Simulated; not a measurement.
# O12Ti4Co4, PBE: a self-consistent calculation at fixed positions

Program: an electronic-structure code (development build), plane waves with its own PAW datasets. The cell is a slab in vacuum. It was generated, and needn't be a real material.

## Input

Lengths are in Å, energies in eV and positions fractional. Keys for the starting density, mixing and convergence are left out.

```yaml
crystal:
  lattice:
    - [5.564017, 0.0, 0.0]
    - [2.376656, 4.557916, 0.0]
    - [0.0, 0.0, 16.142197]
  atoms:
    - { symbol: O, position: [0.773741, 0.047455, 0.017651] }
    - { symbol: O, position: [0.027046, 0.416178, 0.283529] }
    - { symbol: O, position: [0.80406, 0.580448, 0.086585] }
    - { symbol: O, position: [0.111918, 0.945458, 0.350279] }
    - { symbol: O, position: [0.946993, 0.031035, 0.196625] }
    - { symbol: O, position: [0.238515, 0.404056, 0.461986] }
    - { symbol: O, position: [0.411747, 0.134366, 0.1329] }
    - { symbol: O, position: [0.713279, 0.49032, 0.39438] }
    - { symbol: O, position: [0.354728, 0.611971, 0.059115] }
    - { symbol: O, position: [0.600486, 0.029733, 0.337016] }
    - { symbol: O, position: [0.521555, 0.511151, 0.220882] }
    - { symbol: O, position: [0.738041, 0.910025, 0.486197] }
    - { symbol: Ti, position: [0.467095, 0.923281, 0.038632] }
    - { symbol: Ti, position: [0.76961, 0.260302, 0.297365] }
    - { symbol: Ti, position: [0.703901, 0.309166, 0.12035] }
    - { symbol: Ti, position: [0.950963, 0.667946, 0.364703] }
    - { symbol: Co, position: [0.341044, 0.977021, 0.244529] }
    - { symbol: Co, position: [0.581736, 0.355787, 0.498296] }
    - { symbol: Co, position: [0.091035, 0.588996, 0.172464] }
    - { symbol: Co, position: [0.370219, 0.965912, 0.435717] }
kpoints:
  mp_grid: { grid: [4, 4, 1], shift: [0.0, 0.0, 0.0] }
magnetization:
  spin_polarized: false
scf:
  occupations: { method: fermi_dirac }
  lower_state_search: "off"
hamiltonian:
  pseudopotentials: { kind: paw }
  xc: pbe
basis:
  ecutwfc: 420
```

## Result

- Free energy: -37312.2654 eV per cell, -1865.6133 eV per atom (its zero depends on the PAW datasets)
- Energy extrapolated to zero smearing: -37311.8676 eV per cell
- Valence electrons: 188
- k-points at the start of the run: 10
- Spin: not polarised

Electrons near each atom are the smooth valence density's integral over a sphere (radii in Å: O 0.95, Ti 1.40, Co 1.39). The spheres may overlap, only waves up to 11 Å⁻¹ are summed, and the values aren't ionic charges.

| Atom | Electrons |
|---|---|
| O 1 | 5.52 |
| O 2 | 5.81 |
| O 3 | 5.69 |
| O 4 | 5.69 |
| O 5 | 5.73 |
| O 6 | 5.53 |
| O 7 | 5.68 |
| O 8 | 5.70 |
| O 9 | 5.57 |
| O 10 | 5.68 |
| O 11 | 5.73 |
| O 12 | 5.47 |
| Ti 13 | 11.35 |
| Ti 14 | 12.27 |
| Ti 15 | 12.00 |
| Ti 16 | 11.83 |
| Co 17 | 16.34 |
| Co 18 | 16.36 |
| Co 19 | 16.24 |
| Co 20 | 16.34 |

Long-wave Fourier components of the smooth valence density, as the integral over the cell of the density times exp(-iG·r), in electrons:

| h k l | d, Å | Re | Im |
|---|---|---|---|
| 0 0 1 | 16.142 | -15.7 | -112 |
| 0 0 2 | 8.071 | 6.70 | -1.03 |
| 0 0 3 | 5.381 | -18.1 | -27.2 |
| 1 0 0 | 4.934 | -22.0 | 5.62 |
| 1 0 1 | 4.718 | 3.81 | -3.01 |
| 1 0 -1 | 4.718 | 10.7 | 2.12 |
| 1 1 0 | 4.560 | -1.44 | -1.58 |
| 0 1 0 | 4.558 | 7.19 | -6.38 |
| 1 1 1 | 4.388 | -6.81 | 4.95 |
| 1 1 -1 | 4.388 | 7.80 | -2.64 |
| 0 1 1 | 4.386 | -2.69 | 5.02 |
| 0 1 -1 | 4.386 | 0.03 | 12.6 |
| 1 0 2 | 4.210 | -32.7 | 15.9 |
| 1 0 -2 | 4.210 | -30.3 | 8.56 |

This state isn't known to be the ground state. Spin polarisation was switched off, and a magnetic state may lie much lower.
